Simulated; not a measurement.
# Cs2InNaF6, PBE: a self-consistent calculation at fixed positions

Program: an electronic-structure code (development build), plane waves with its own PAW datasets. The cell matches entry 1539079 of the Crystallography Open Database, at 0.997 times its volume per atom.

## Input

Lengths are in Å, energies in eV and positions fractional. Keys for the starting density, mixing and convergence are left out.

```yaml
crystal:
  lattice:
    - [0.0, 4.448244, 4.448244]
    - [4.448244, 0.0, 4.448244]
    - [4.448244, 4.448244, 0.0]
  atoms:
    - { symbol: Cs, position: [0.25, 0.25, 0.25] }
    - { symbol: Cs, position: [0.75, 0.75, 0.75] }
    - { symbol: In, position: [0.0, 0.0, 0.0] }
    - { symbol: Na, position: [0.5, 0.5, 0.5] }
    - { symbol: F, position: [0.771, 0.229, 0.229] }
    - { symbol: F, position: [0.229, 0.771, 0.229] }
    - { symbol: F, position: [0.229, 0.771, 0.771] }
    - { symbol: F, position: [0.771, 0.229, 0.771] }
    - { symbol: F, position: [0.229, 0.229, 0.771] }
    - { symbol: F, position: [0.771, 0.771, 0.229] }
kpoints:
  mp_grid: { grid: [4, 4, 4], shift: [0.0, 0.0, 0.0] }
magnetization:
  spin_polarized: false
scf:
  occupations: { method: fermi_dirac, width: 0.0369 }
  lower_state_search: "off"
hamiltonian:
  pseudopotentials: { kind: paw }
  xc: pbe
basis:
  ecutwfc: 420
```

## Result

- Free energy: -23286.3927 eV per cell, -2328.6393 eV per atom (its zero depends on the PAW datasets)
- Energy extrapolated to zero smearing: -23286.3927 eV per cell
- Valence electrons: 82
- k-points at the start of the run: 8
- Spin: not polarised

Electrons near each atom are the smooth valence density's integral over a sphere (radii in Å: Cs 1.40, In 1.40, Na 1.40, F 0.96). The spheres may overlap, only waves up to 11 Å⁻¹ are summed, and the values aren't ionic charges.

| Atom | Electrons |
|---|---|
| Cs 1 | 6.71 |
| Cs 2 | 6.71 |
| In 3 | 11.96 |
| Na 4 | 8.27 |
| F 5 | 6.72 |
| F 6 | 6.72 |
| F 7 | 6.72 |
| F 8 | 6.72 |
| F 9 | 6.72 |
| F 10 | 6.72 |

Long-wave Fourier components of the smooth valence density, as its integral over the cell times exp(-iG·r), in electrons:

| h k l | d, Å | Re | Im |
|---|---|---|---|
| 0 0 1 | 5.136 | 7.61 | 0.00 |
| 0 1 0 | 5.136 | 7.61 | 0.00 |
| 1 0 0 | 5.136 | 7.61 | 0.00 |
| 1 1 1 | 5.136 | 7.61 | 0.00 |
| 0 1 1 | 4.448 | 19.8 | 0.00 |
| 1 0 1 | 4.448 | 19.8 | 0.00 |
| 1 1 0 | 4.448 | 19.8 | 0.00 |
| 0 1 -1 | 3.145 | 10.6 | 0.00 |
| 1 0 -1 | 3.145 | 10.6 | 0.00 |
| 1 1 2 | 3.145 | 10.6 | 0.00 |
| 1 -1 0 | 3.145 | 10.6 | 0.00 |
| 1 2 1 | 3.145 | 10.6 | 0.00 |
| 2 1 1 | 3.145 | 10.6 | 0.00 |
| 1 1 -1 | 2.682 | -0.80 | 0.00 |

This state isn't known to be the ground state.
